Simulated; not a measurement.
# Cl4Se4Hg6, r2SCAN: a self-consistent calculation at fixed positions

Program: an electronic-structure code (development build), plane waves with its own PAW datasets. The cell is a known structure type with other elements put in, at an estimated volume. It was generated, and needn't be a real material.

## Input

Lengths are in Å, energies in eV and positions fractional. Keys for the starting density, mixing and convergence are left out.

```yaml
crystal:
  lattice:
    - [-4.620084, 4.620084, 4.620084]
    - [4.620084, -4.620084, 4.620084]
    - [4.620084, 4.620084, -4.620084]
  atoms:
    - { symbol: Cl, position: [0.044, 0.044, 0.044] }
    - { symbol: Cl, position: [0.5, 0.0, 0.456] }
    - { symbol: Cl, position: [0.456, 0.5, 0.0] }
    - { symbol: Cl, position: [0.0, 0.456, 0.5] }
    - { symbol: Se, position: [0.536, 0.536, 0.536] }
    - { symbol: Se, position: [0.5, 0.0, 0.964] }
    - { symbol: Se, position: [0.964, 0.5, 0.0] }
    - { symbol: Se, position: [0.0, 0.964, 0.5] }
    - { symbol: Hg, position: [0.25, 0.548, 0.298] }
    - { symbol: Hg, position: [0.75, 0.952, 0.202] }
    - { symbol: Hg, position: [0.298, 0.25, 0.548] }
    - { symbol: Hg, position: [0.202, 0.75, 0.952] }
    - { symbol: Hg, position: [0.548, 0.298, 0.25] }
    - { symbol: Hg, position: [0.952, 0.202, 0.75] }
kpoints:
  mp_grid: { grid: [3, 3, 3], shift: [0.0, 0.0, 0.0] }
magnetization:
  spin_polarized: false
scf:
  occupations: { method: fermi_dirac }
  lower_state_search: "off"
hamiltonian:
  pseudopotentials: { kind: paw }
  xc: r2scan
basis:
  ecutwfc: 500
```

## Result

- Free energy: -109221.3864 eV per cell, -7801.5276 eV per atom (its zero depends on the PAW datasets)
- Energy extrapolated to zero smearing: -109221.3864 eV per cell
- Valence electrons: 212
- k-points at the start of the run: 4
- Spin: not polarised

Electrons near each atom are the smooth valence density's integral over a sphere (radii in Å: Cl 1.28, Se 1.40, Hg 1.40). The spheres may overlap, only waves up to 11 Å⁻¹ are summed, and the values aren't ionic charges.

| Atom | Electrons |
|---|---|
| Cl 1 | 6.17 |
| Cl 2 | 6.17 |
| Cl 3 | 6.17 |
| Cl 4 | 6.17 |
| Se 5 | 15.09 |
| Se 6 | 15.09 |
| Se 7 | 15.09 |
| Se 8 | 15.09 |
| Hg 9 | 18.56 |
| Hg 10 | 18.56 |
| Hg 11 | 18.56 |
| Hg 12 | 18.56 |
| Hg 13 | 18.56 |
| Hg 14 | 18.56 |

Long-wave Fourier components of the smooth valence density, as its integral over the cell times exp(-iG·r), in electrons:

| h k l | d, Å | Re | Im |
|---|---|---|---|
| 0 0 1 | 6.534 | 0.00 | -20.3 |
| 0 1 0 | 6.534 | 0.00 | -20.3 |
| 0 1 -1 | 6.534 | 0.00 | 20.3 |
| 1 0 0 | 6.534 | 0.00 | -20.3 |
| 1 0 -1 | 6.534 | 0.00 | -20.3 |
| 1 -1 0 | 6.534 | 0.00 | 20.3 |
| 1 1 -1 | 4.620 | -57.8 | 0.00 |
| 1 -1 1 | 4.620 | -57.8 | 0.00 |
| 1 -1 -1 | 4.620 | -57.8 | 0.00 |
| 0 1 1 | 3.772 | 14.5 | 28.8 |
| 0 1 -2 | 3.772 | 14.5 | 28.8 |
| 0 2 -1 | 3.772 | -14.5 | 28.8 |
| 1 0 1 | 3.772 | 14.5 | 28.8 |
| 1 0 -2 | 3.772 | -14.5 | -28.8 |

This state isn't known to be the ground state.
